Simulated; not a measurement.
# Co2O2, r2SCAN with spin-orbit coupling: a self-consistent calculation at fixed positions

Program: an electronic-structure code (development build), plane waves with its own PAW datasets. The cell matches entry 1541642 of the Crystallography Open Database, at 1.019 times its volume per atom.

## Input

Lengths are in Å, energies in eV and positions fractional. Keys for the starting density, mixing and convergence are left out.

```yaml
crystal:
  lattice:
    - [0.0, 4.266502, 4.266502]
    - [2.133251, 0.0, 2.133251]
    - [2.133251, 2.133251, 0.0]
  atoms:
    - { symbol: Co, position: [0.0, 0.0, 0.0], spin: 3, spin_axis: [0.70711, 0.70711, 0.0] }
    - { symbol: Co, position: [0.5, 0.0, 0.0], spin: -3, spin_axis: [0.70711, 0.70711, 0.0] }
    - { symbol: O, position: [0.25, 0.5, 0.5] }
    - { symbol: O, position: [0.75, 0.5, 0.5] }
kpoints:
  mp_grid: { grid: [4, 7, 7], shift: [0.5, 0.0, 0.0] }
magnetization:
  noncollinear: true
  spin_orbit: true
scf:
  occupations: { method: fermi_dirac, width: 0.0277 }
hamiltonian:
  pseudopotentials: { kind: paw_fr }
  xc: r2scan
basis:
  ecutwfc: 500
```

## Result

- Free energy: -11396.5279 eV per cell, -2849.1320 eV per atom (its zero depends on the PAW datasets)
- Energy extrapolated to zero smearing: -11396.5279 eV per cell
- Valence electrons: 46
- k-points at the start of the run: 98
- Spin: spinor wavefunctions
- Total spin moment of the cell: about (0.0, 0.0, 0.0) μB

Electrons near each atom are the smooth valence density's integral over a sphere (radii in Å: Co 1.39, O 0.95). The spheres may overlap, only waves up to 11 Å⁻¹ are summed, and the values aren't ionic charges. The spin moments are the program's own, under a smooth weight round each atom that overlaps its neighbours', so an atom can show some of a neighbour's spin and they needn't add up to the total.

| Atom | Electrons | Spin moment (x, y, z), μB |
|---|---|---|
| Co 1 | 16.36 | 1.76, 1.76, 0.00 |
| Co 2 | 16.36 | -1.76, -1.76, 0.00 |
| O 3 | 5.73 | 0.00, 0.00, 0.00 |
| O 4 | 5.73 | 0.00, 0.00, 0.00 |

Long-wave Fourier components of the smooth valence density, as its integral over the cell times exp(-iG·r), in electrons:

| h k l | d, Å | Re | Im |
|---|---|---|---|
| 0 0 1 | 2.463 | 14.6 | 0.00 |
| 0 1 0 | 2.463 | 14.6 | 0.00 |
| 2 0 0 | 2.463 | 14.7 | 0.00 |
| 2 1 1 | 2.463 | 14.6 | 0.00 |
| 0 1 1 | 2.133 | 26.8 | 0.00 |
| 2 0 1 | 2.133 | 26.8 | 0.00 |
| 2 1 0 | 2.133 | 26.8 | 0.00 |
| 0 1 -1 | 1.508 | 17.9 | 0.00 |
| 2 0 -1 | 1.508 | 18.2 | 0.00 |
| 2 1 2 | 1.508 | 17.9 | 0.00 |
| 2 2 1 | 1.508 | 17.9 | 0.00 |
| 2 -1 0 | 1.508 | 18.2 | 0.00 |
| 4 1 1 | 1.508 | 18.2 | 0.00 |
| 0 1 2 | 1.286 | 9.22 | 0.00 |

This state isn't known to be the ground state.
